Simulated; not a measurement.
# IRbRu4F6, r2SCAN +U: a self-consistent calculation at fixed positions

Program: an electronic-structure code (development build), plane waves with its own PAW datasets. The cell is a crystal's, with a point defect. It was generated, and needn't be a real material.

## Input

Lengths are in Å, energies in eV and positions fractional. Keys for the starting density, mixing and convergence are left out.

```yaml
crystal:
  lattice:
    - [3.956551, 5.059713, -0.185154]
    - [4.026761, -5.117291, -0.132809]
    - [0.187773, 0.025351, -5.024726]
  atoms:
    - { symbol: I, position: [0.686372, 0.304293, 0.756095] }
    - { symbol: Rb, position: [0.328803, 0.64727, 0.257889] }
    - { symbol: Ru, position: [0.886412, 0.873757, 0.961475] }
    - { symbol: Ru, position: [0.148503, 0.121965, 0.52994] }
    - { symbol: Ru, position: [0.203275, 0.162454, 0.998052] }
    - { symbol: Ru, position: [0.840013, 0.844138, 0.494412] }
    - { symbol: F, position: [0.126161, 0.868687, 0.758749] }
    - { symbol: F, position: [0.853811, 0.12122, 0.236445] }
    - { symbol: F, position: [0.615604, 0.855446, 0.748032] }
    - { symbol: F, position: [0.396531, 0.198937, 0.236143] }
    - { symbol: F, position: [0.826571, 0.606226, 0.229523] }
    - { symbol: F, position: [0.128256, 0.361115, 0.749697] }
kpoints:
  mp_grid: { grid: [3, 3, 4], shift: [0.5, 0.0, 0.5] }
magnetization:
  spin_polarized: false
scf:
  occupations: { method: fermi_dirac, width: 0.1174 }
  lower_state_search: "off"
hamiltonian:
  pseudopotentials: { kind: paw }
  xc: r2scan
  hubbard:
    projectors: all-electron-ortho-atomic
    sites: [{ species: Ru, l: d, u_eff: 3.71 }]
basis:
  ecutwfc: 500
```

## Result

- Free energy: -39201.4922 eV per cell, -3266.7910 eV per atom (its zero depends on the PAW datasets)
- Energy extrapolated to zero smearing: -39201.4512 eV per cell
- Valence electrons: 132
- k-points at the start of the run: 18
- Spin: not polarised

Electrons near each atom are the smooth valence density's integral over a sphere (radii in Å: I 1.40, Rb 1.40, Ru 1.40, F 0.96). The spheres may overlap, only waves up to 11 Å⁻¹ are summed, and the values aren't ionic charges.

| Atom | Electrons |
|---|---|
| I 1 | 15.06 |
| Rb 2 | 7.44 |
| Ru 3 | 15.73 |
| Ru 4 | 15.64 |
| Ru 5 | 15.89 |
| Ru 6 | 15.52 |
| F 7 | 6.93 |
| F 8 | 6.70 |
| F 9 | 6.79 |
| F 10 | 6.87 |
| F 11 | 6.71 |
| F 12 | 6.81 |

Eigenvalues of the Hubbard occupation matrices (for one spin):

- Ru 3 4d: 0.34 0.37 0.86 0.90 0.98
- Ru 4 4d: 0.40 0.43 0.82 0.91 0.98
- Ru 5 4d: 0.29 0.42 0.80 0.95 0.98
- Ru 6 4d: 0.25 0.51 0.77 0.96 0.98

Long-wave Fourier components of the smooth valence density, as its integral over the cell times exp(-iG·r), in electrons:

| h k l | d, Å | Re | Im |
|---|---|---|---|
| 0 1 0 | 6.317 | 31.7 | -10.3 |
| 1 0 0 | 6.228 | 27.3 | 5.98 |
| 1 -1 0 | 5.088 | 42.2 | -9.43 |
| 0 0 1 | 5.013 | 2.21 | 12.8 |
| 1 0 1 | 4.040 | -5.30 | -0.01 |
| 0 1 1 | 4.035 | 4.60 | 0.54 |
| 1 1 0 | 3.983 | -5.64 | 4.10 |
| 0 1 -1 | 3.827 | -5.73 | -9.29 |
| 1 0 -1 | 3.783 | 3.64 | -6.27 |
| 1 -1 1 | 3.591 | 1.38 | -7.37 |
| 1 -1 -1 | 3.551 | -2.09 | -0.19 |
| 1 1 1 | 3.243 | 2.00 | 7.73 |
| 0 2 0 | 3.159 | -22.9 | 4.64 |
| 1 -2 0 | 3.137 | 34.3 | -5.31 |

This state isn't known to be the ground state.
